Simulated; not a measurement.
# Na2Be2H6, PBE: a self-consistent calculation at fixed positions

Program: an electronic-structure code (development build), plane waves with its own PAW datasets. The cell is strained, with displaced atoms. It was generated, and needn't be a real material.

## Input

Lengths are in Å, energies in eV and positions fractional. Keys for the starting density, mixing and convergence are left out.

```yaml
crystal:
  lattice:
    - [3.199756, 0.000949, -3.185393]
    - [0.053967, 3.094258, 0.053018]
    - [3.17928, 0.106985, 3.164917]
  atoms:
    - { symbol: Na, position: [0.002555, 0.507381, 0.502689] }
    - { symbol: Na, position: [0.487564, 0.507507, 0.000908] }
    - { symbol: Be, position: [0.002313, 0.999784, 0.002813] }
    - { symbol: Be, position: [0.498707, 0.991186, 0.493213] }
    - { symbol: H, position: [0.24472, 0.005595, 0.751747] }
    - { symbol: H, position: [0.757135, 0.005841, 0.258906] }
    - { symbol: H, position: [0.244604, 0.982143, 0.251229] }
    - { symbol: H, position: [0.758571, 0.991644, 0.749633] }
    - { symbol: H, position: [0.999053, 0.502691, 0.00085] }
    - { symbol: H, position: [0.507592, 0.485219, 0.507873] }
kpoints:
  mp_grid: { grid: [4, 6, 4], shift: [0.0, 0.0, 0.0] }
magnetization:
  spin_polarized: false
scf:
  occupations: { method: fermi_dirac, width: 0.0187 }
  lower_state_search: "off"
hamiltonian:
  pseudopotentials: { kind: paw }
  xc: pbe
basis:
  ecutwfc: 420
```

## Result

- Free energy: -3253.4847 eV per cell, -325.3485 eV per atom (its zero depends on the PAW datasets)
- Energy extrapolated to zero smearing: -3253.4847 eV per cell
- Valence electrons: 28
- k-points at the start of the run: 52
- Spin: not polarised

Electrons near each atom are the smooth valence density's integral over a sphere (radii in Å: Na 1.40, Be 1.31, H 0.66). The spheres may overlap, only waves up to 11 Å⁻¹ are summed, and the values aren't ionic charges.

| Atom | Electrons |
|---|---|
| Na 1 | 8.64 |
| Na 2 | 8.61 |
| Be 3 | 2.55 |
| Be 4 | 2.47 |
| H 5 | 0.74 |
| H 6 | 0.75 |
| H 7 | 0.75 |
| H 8 | 0.74 |
| H 9 | 0.76 |
| H 10 | 0.75 |

Long-wave Fourier components of the smooth valence density, as its integral over the cell times exp(-iG·r), in electrons:

| h k l | d, Å | Re | Im |
|---|---|---|---|
| 1 0 0 | 4.515 | 0.18 | -0.69 |
| 0 0 1 | 4.482 | -0.04 | 0.07 |
| 1 0 1 | 3.188 | -10.8 | -0.37 |
| 1 0 -1 | 3.174 | -10.7 | -0.66 |
| 0 1 0 | 3.092 | -10.7 | 0.69 |
| 0 1 1 | 2.604 | 0.01 | -0.05 |
| 1 1 0 | 2.551 | 0.16 | 0.60 |
| 1 -1 0 | 2.551 | 0.02 | 0.49 |
| 0 1 -1 | 2.489 | -0.07 | 0.17 |
| 1 1 1 | 2.259 | 10.7 | -0.45 |
| 2 0 0 | 2.257 | 10.6 | 0.69 |
| 1 -1 -1 | 2.253 | 10.6 | 0.86 |
| 0 0 2 | 2.241 | 10.6 | -0.21 |
| 1 -1 1 | 2.182 | 10.4 | 0.95 |

This state isn't known to be the ground state.
